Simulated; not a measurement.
# Sm2Ni4Si4, r2SCAN: a self-consistent calculation at fixed positions

Program: an electronic-structure code (development build), plane waves with its own PAW datasets. The cell is strained, with displaced atoms. It was generated, and needn't be a real material.

## Input

Lengths are in Å, energies in eV and positions fractional. Keys for the starting density, mixing and convergence are left out.

```yaml
crystal:
  lattice:
    - [-2.003532, 5.899118, 4.798599]
    - [4.059387, 0.064393, -0.058787]
    - [2.132319, 1.88833, -4.647135]
  atoms:
    - { symbol: Sm, position: [0.985662, 0.953063, 0.029487] }
    - { symbol: Sm, position: [0.519498, 0.991782, 0.537153] }
    - { symbol: Ni, position: [0.379303, 0.248869, 0.891634] }
    - { symbol: Ni, position: [0.869649, 0.209313, 0.387506] }
    - { symbol: Ni, position: [0.152225, 0.770617, 0.633628] }
    - { symbol: Ni, position: [0.63219, 0.731443, 0.147844] }
    - { symbol: Si, position: [0.197483, 0.382247, 0.451922] }
    - { symbol: Si, position: [0.660407, 0.382065, 0.937508] }
    - { symbol: Si, position: [0.314882, 0.631399, 0.024031] }
    - { symbol: Si, position: [0.811654, 0.601334, 0.568946] }
kpoints:
  mp_grid: { grid: [3, 5, 4], shift: [0.5, 0.0, 0.0] }
magnetization:
  spin_polarized: false
scf:
  occupations: { method: fermi_dirac }
  lower_state_search: standard
hamiltonian:
  pseudopotentials: { kind: paw }
  xc: r2scan
basis:
  ecutwfc: 500
```

## Result

- Free energy: -42450.0056 eV per cell, -4245.0006 eV per atom (its zero depends on the PAW datasets)
- Energy extrapolated to zero smearing: -42449.7938 eV per cell
- Valence electrons: 120
- k-points at the start of the run: 31
- Spin: not polarised

Electrons near each atom are the smooth valence density's integral over a sphere (radii in Å: Sm 1.40, Ni 1.38, Si 1.40). The spheres may overlap, only waves up to 11 Å⁻¹ are summed, and the values aren't ionic charges.

| Atom | Electrons |
|---|---|
| Sm 1 | 13.76 |
| Sm 2 | 13.84 |
| Ni 3 | 18.37 |
| Ni 4 | 18.03 |
| Ni 5 | 18.27 |
| Ni 6 | 18.21 |
| Si 7 | 3.75 |
| Si 8 | 4.08 |
| Si 9 | 4.19 |
| Si 10 | 3.87 |

Long-wave Fourier components of the smooth valence density, as its integral over the cell times exp(-iG·r), in electrons:

| h k l | d, Å | Re | Im |
|---|---|---|---|
| 1 0 0 | 7.281 | -3.12 | 2.09 |
| 0 0 1 | 4.758 | -0.62 | 0.25 |
| 1 0 -1 | 4.651 | -40.8 | 1.94 |
| 1 -1 -1 | 3.761 | 15.7 | 0.63 |
| 0 1 0 | 3.677 | 19.1 | 3.79 |
| 2 0 0 | 3.640 | 8.97 | 0.03 |
| 0 1 1 | 3.585 | -4.11 | 1.62 |
| 1 0 1 | 3.539 | 18.5 | -5.23 |
| 1 -1 0 | 3.458 | 3.31 | -0.18 |
| 2 0 -1 | 3.410 | 4.81 | 5.72 |
| 2 -1 -1 | 3.141 | -0.59 | -0.99 |
| 1 1 0 | 3.131 | 5.44 | 3.44 |
| 1 1 1 | 2.855 | -32.5 | 3.93 |
| 2 -1 0 | 2.762 | -33.0 | 5.76 |

This state isn't known to be the ground state.
